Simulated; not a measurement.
# Sr2Ni2O4, PBE: a self-consistent calculation at fixed positions

Program: an electronic-structure code (development build), plane waves with its own PAW datasets. The cell is disordered. It was generated, and needn't be a real material.

## Input

Lengths are in Å, energies in eV and positions fractional. Keys for the starting density, mixing and convergence are left out.

```yaml
crystal:
  lattice:
    - [4.207247, -1.065579, 0.706868]
    - [-0.322175, 4.766963, 0.027291]
    - [-1.198401, 0.145045, 5.635292]
  atoms:
    - { symbol: Sr, position: [0.198679, 0.320324, 0.683032] }
    - { symbol: Sr, position: [0.881813, 0.710883, 0.322293] }
    - { symbol: Ni, position: [0.516479, 0.103228, 0.348056] }
    - { symbol: Ni, position: [0.38559, 0.783858, 0.007904] }
    - { symbol: O, position: [0.660336, 0.185142, 0.87411] }
    - { symbol: O, position: [0.890533, 0.25704, 0.124823] }
    - { symbol: O, position: [0.449751, 0.377108, 0.079481] }
    - { symbol: O, position: [0.71368, 0.88878, 0.74409] }
kpoints:
  mp_grid: { grid: [4, 4, 3], shift: [0.0, 0.5, 0.5] }
magnetization:
  spin_polarized: false
scf:
  occupations: { method: fermi_dirac }
  lower_state_search: "off"
hamiltonian:
  pseudopotentials: { kind: paw }
  xc: pbe
basis:
  ecutwfc: 420
```

## Result

- Free energy: -21028.8393 eV per cell, -2628.6049 eV per atom (its zero depends on the PAW datasets)
- Energy extrapolated to zero smearing: -21028.7343 eV per cell
- Valence electrons: 80
- k-points at the start of the run: 24
- Spin: not polarised

Electrons near each atom are the smooth valence density's integral over a sphere (radii in Å: Sr 1.40, Ni 1.38, O 0.95). The spheres may overlap, only waves up to 11 Å⁻¹ are summed, and the values aren't ionic charges.

| Atom | Electrons |
|---|---|
| Sr 1 | 8.15 |
| Sr 2 | 8.19 |
| Ni 3 | 17.63 |
| Ni 4 | 17.60 |
| O 5 | 5.48 |
| O 6 | 5.48 |
| O 7 | 5.53 |
| O 8 | 5.49 |

Long-wave Fourier components of the smooth valence density, as its integral over the cell times exp(-iG·r), in electrons:

| h k l | d, Å | Re | Im |
|---|---|---|---|
| 0 0 1 | 5.754 | 12.9 | -11.4 |
| 0 1 0 | 4.547 | 13.4 | -4.00 |
| 1 0 0 | 4.184 | -25.0 | 0.62 |
| 1 -1 0 | 3.688 | -18.9 | 5.16 |
| 0 1 1 | 3.624 | -6.27 | 5.77 |
| 0 1 -1 | 3.514 | -2.19 | 13.3 |
| 1 0 -1 | 3.444 | -10.6 | -13.5 |
| 1 0 1 | 3.328 | -5.35 | 0.49 |
| 1 -1 -1 | 3.189 | 6.25 | 2.40 |
| 1 -1 1 | 3.027 | -22.2 | 23.1 |
| 0 0 2 | 2.877 | 0.97 | 7.45 |
| 1 1 0 | 2.698 | -7.19 | 6.13 |
| 0 1 2 | 2.467 | -2.79 | 23.5 |
| 1 1 -1 | 2.447 | 15.8 | -16.2 |

This state isn't known to be the ground state.
